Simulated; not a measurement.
# Cd3Y, r2SCAN: a self-consistent calculation at fixed positions

Program: an electronic-structure code (development build), plane waves with its own PAW datasets. The cell is a known structure type with other elements put in, then strained and with its atoms displaced. It was generated, and needn't be a real material.

## Input

Lengths are in Å, energies in eV and positions fractional. Keys for the starting density, mixing and convergence are left out.

```yaml
crystal:
  lattice:
    - [4.446168, 0.036958, 0.047796]
    - [0.036958, 4.515372, 0.026798]
    - [0.047796, 0.026798, 4.51944]
  atoms:
    - { symbol: Cd, position: [0.994222, 0.495916, 0.511262] }
    - { symbol: Cd, position: [0.495453, 0.991134, 0.50389] }
    - { symbol: Cd, position: [0.493206, 0.49597, 0.00684] }
    - { symbol: "Y", position: [0.001354, 0.992223, 0.998255] }
kpoints:
  mp_grid: { grid: [4, 4, 4], shift: [0.5, 0.0, 0.0] }
magnetization:
  spin_polarized: false
scf:
  occupations: { method: fermi_dirac }
  lower_state_search: "off"
hamiltonian:
  pseudopotentials: { kind: paw }
  xc: r2scan
basis:
  ecutwfc: 500
```

## Result

- Free energy: -28665.3543 eV per cell, -7166.3386 eV per atom (its zero depends on the PAW datasets)
- Energy extrapolated to zero smearing: -28665.3039 eV per cell
- Valence electrons: 71
- k-points at the start of the run: 32
- Spin: not polarised

Electrons near each atom are the smooth valence density's integral over a sphere (radii in Å: Cd 1.40, Y 1.40). The spheres may overlap, only waves up to 11 Å⁻¹ are summed, and the values aren't ionic charges.

| Atom | Electrons |
|---|---|
| Cd 1 | 18.80 |
| Cd 2 | 18.81 |
| Cd 3 | 18.81 |
| Y 4 | 8.85 |

Long-wave Fourier components of the smooth valence density, as the integral over the cell of the density times exp(-iG·r), in electrons:

| h k l | d, Å | Re | Im |
|---|---|---|---|
| 0 0 1 | 4.518 | -8.96 | 0.95 |
| 0 1 0 | 4.515 | -9.01 | 0.45 |
| 1 0 0 | 4.445 | -8.95 | -0.64 |
| 0 1 1 | 3.212 | -8.56 | -0.49 |
| 1 0 1 | 3.203 | -8.50 | 0.56 |
| 1 1 0 | 3.194 | -8.46 | -0.87 |
| 0 1 -1 | 3.175 | -8.50 | -0.52 |
| 1 -1 0 | 3.142 | -8.46 | 0.16 |
| 1 0 -1 | 3.136 | -8.34 | -2.04 |
| 1 1 1 | 2.637 | 41.0 | 1.15 |
| 1 -1 1 | 2.588 | 40.3 | -1.85 |
| 1 1 -1 | 2.580 | 39.9 | 4.34 |
| 1 -1 -1 | 2.571 | 40.0 | 1.38 |
| 0 0 2 | 2.259 | 35.2 | -2.84 |

This state isn't known to be the ground state.
